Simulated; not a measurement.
# HgBi2O6, r2SCAN: a self-consistent calculation at fixed positions

Program: an electronic-structure code (development build), plane waves with its own PAW datasets. The cell is a known structure type with other elements put in, then strained and with its atoms displaced. It was generated, and needn't be a real material.

## Input

Lengths are in Å, energies in eV and positions fractional. Keys for the starting density, mixing and convergence are left out.

```yaml
crystal:
  lattice:
    - [5.148175, 0.026319, -0.024998]
    - [-2.551295, 4.413256, -0.003365]
    - [-0.025201, -0.018467, 5.191696]
  atoms:
    - { symbol: Hg, position: [0.986028, 0.978669, 0.001815] }
    - { symbol: Bi, position: [0.326233, 0.655172, 0.495483] }
    - { symbol: Bi, position: [0.674078, 0.336406, 0.48484] }
    - { symbol: O, position: [0.637158, 0.010899, 0.288507] }
    - { symbol: O, position: [0.983364, 0.61854, 0.302928] }
    - { symbol: O, position: [0.379558, 0.374957, 0.28768] }
    - { symbol: O, position: [0.988409, 0.366068, 0.712054] }
    - { symbol: O, position: [0.36395, 0.001408, 0.708562] }
    - { symbol: O, position: [0.62364, 0.624067, 0.704604] }
kpoints:
  mp_grid: { grid: [4, 4, 4], shift: [0.5, 0.0, 0.0] }
magnetization:
  spin_polarized: false
scf:
  occupations: { method: methfessel_paxton, width: 0.0258 }
  lower_state_search: "off"
hamiltonian:
  pseudopotentials: { kind: paw }
  xc: r2scan
basis:
  ecutwfc: 500
```

## Result

- Free energy: -42047.7642 eV per cell, -4671.9738 eV per atom (its zero depends on the PAW datasets)
- Energy extrapolated to zero smearing: -42047.7642 eV per cell
- Valence electrons: 86
- k-points at the start of the run: 32
- Spin: not polarised

Electrons near each atom are the smooth valence density's integral over a sphere (radii in Å: Hg 1.40, Bi 1.40, O 0.95). The spheres may overlap, only waves up to 11 Å⁻¹ are summed, and the values aren't ionic charges.

| Atom | Electrons |
|---|---|
| Hg 1 | 18.26 |
| Bi 2 | 13.97 |
| Bi 3 | 14.49 |
| O 4 | 5.88 |
| O 5 | 5.99 |
| O 6 | 5.91 |
| O 7 | 5.85 |
| O 8 | 5.78 |
| O 9 | 5.87 |

Long-wave Fourier components of the smooth valence density, as its integral over the cell times exp(-iG·r), in electrons:

| h k l | d, Å | Re | Im |
|---|---|---|---|
| 0 0 1 | 5.191 | -14.9 | -1.47 |
| 1 0 0 | 4.470 | 1.91 | 2.45 |
| 1 -1 0 | 4.431 | 1.27 | -1.13 |
| 0 1 0 | 4.426 | -0.14 | 0.98 |
| 1 0 -1 | 3.408 | 21.0 | 0.28 |
| 0 1 -1 | 3.380 | 24.8 | 1.11 |
| 1 -1 -1 | 3.378 | 23.6 | -0.56 |
| 1 0 1 | 3.368 | 23.3 | 1.42 |
| 1 -1 1 | 3.362 | 22.7 | -0.12 |
| 0 1 1 | 3.357 | 23.2 | 2.38 |
| 0 0 2 | 2.596 | 3.30 | 1.55 |
| 2 -1 0 | 2.574 | 11.6 | -0.56 |
| 1 1 0 | 2.571 | 13.0 | 2.19 |
| 1 -2 0 | 2.549 | 12.1 | -2.91 |

This state isn't known to be the ground state.
